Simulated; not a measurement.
# CrB2Fe2, PBE: a self-consistent calculation at fixed positions

Program: an electronic-structure code (development build), plane waves with its own PAW datasets. The cell is a known structure type with other elements put in, at an estimated volume. It was generated, and needn't be a real material.

## Input

Lengths are in Å, energies in eV and positions fractional. Keys for the starting density, mixing and convergence are left out.

```yaml
crystal:
  lattice:
    - [2.88035257, 0.0, 0.0]
    - [1.44017628, -5.44241755, 0.0]
    - [0.0, 0.0, -2.83305267]
  atoms:
    - { symbol: Cr, position: [0.0, 0.0, 0.0] }
    - { symbol: B, position: [0.22, 0.56, 0.0] }
    - { symbol: B, position: [0.78, 0.44, 0.0] }
    - { symbol: Fe, position: [0.352, 0.296, 0.5] }
    - { symbol: Fe, position: [0.648, 0.704, 0.5] }
kpoints:
  mp_grid: { grid: [6, 4, 6], shift: [0.5, 0.0, 0.5] }
magnetization:
  spin_polarized: false
scf:
  occupations: { method: fermi_dirac }
hamiltonian:
  pseudopotentials: { kind: paw }
  xc: pbe
basis:
  ecutwfc: 420
```

## Result

- Free energy: -12650.4802 eV per cell, -2530.0960 eV per atom (its zero depends on the PAW datasets)
- Energy extrapolated to zero smearing: -12650.3572 eV per cell
- Valence electrons: 52
- k-points at the start of the run: 36
- Spin: not polarised

Electrons near each atom are the smooth valence density's integral over a sphere (radii in Å: Cr 1.40, B 1.15, Fe 1.40). The spheres may overlap, only waves up to 11 Å⁻¹ are summed, and the values aren't ionic charges.

| Atom | Electrons |
|---|---|
| Cr 1 | 13.58 |
| B 2 | 3.86 |
| B 3 | 3.86 |
| Fe 4 | 16.60 |
| Fe 5 | 16.60 |

Long-wave Fourier components of the smooth valence density, as its integral over the cell times exp(-iG·r), in electrons:

| h k l | d, Å | Re | Im |
|---|---|---|---|
| 0 1 0 | 5.442 | -0.34 | 0.00 |
| 0 0 1 | 2.833 | -10.6 | 0.00 |
| 1 0 0 | 2.784 | -3.74 | 0.00 |
| 1 1 0 | 2.784 | -3.74 | 0.00 |
| 0 2 0 | 2.721 | -7.49 | 0.00 |
| 0 1 1 | 2.513 | 12.0 | 0.00 |
| 0 1 -1 | 2.513 | 12.0 | 0.00 |
| 1 2 0 | 2.256 | 24.1 | 0.00 |
| 1 -1 0 | 2.256 | 24.1 | 0.00 |
| 1 0 1 | 1.986 | 16.6 | 0.00 |
| 1 0 -1 | 1.986 | 16.6 | 0.00 |
| 1 1 1 | 1.986 | 16.6 | 0.00 |
| 1 1 -1 | 1.986 | 16.6 | 0.00 |
| 0 2 1 | 1.962 | 20.9 | 0.00 |

This state isn't known to be the ground state.
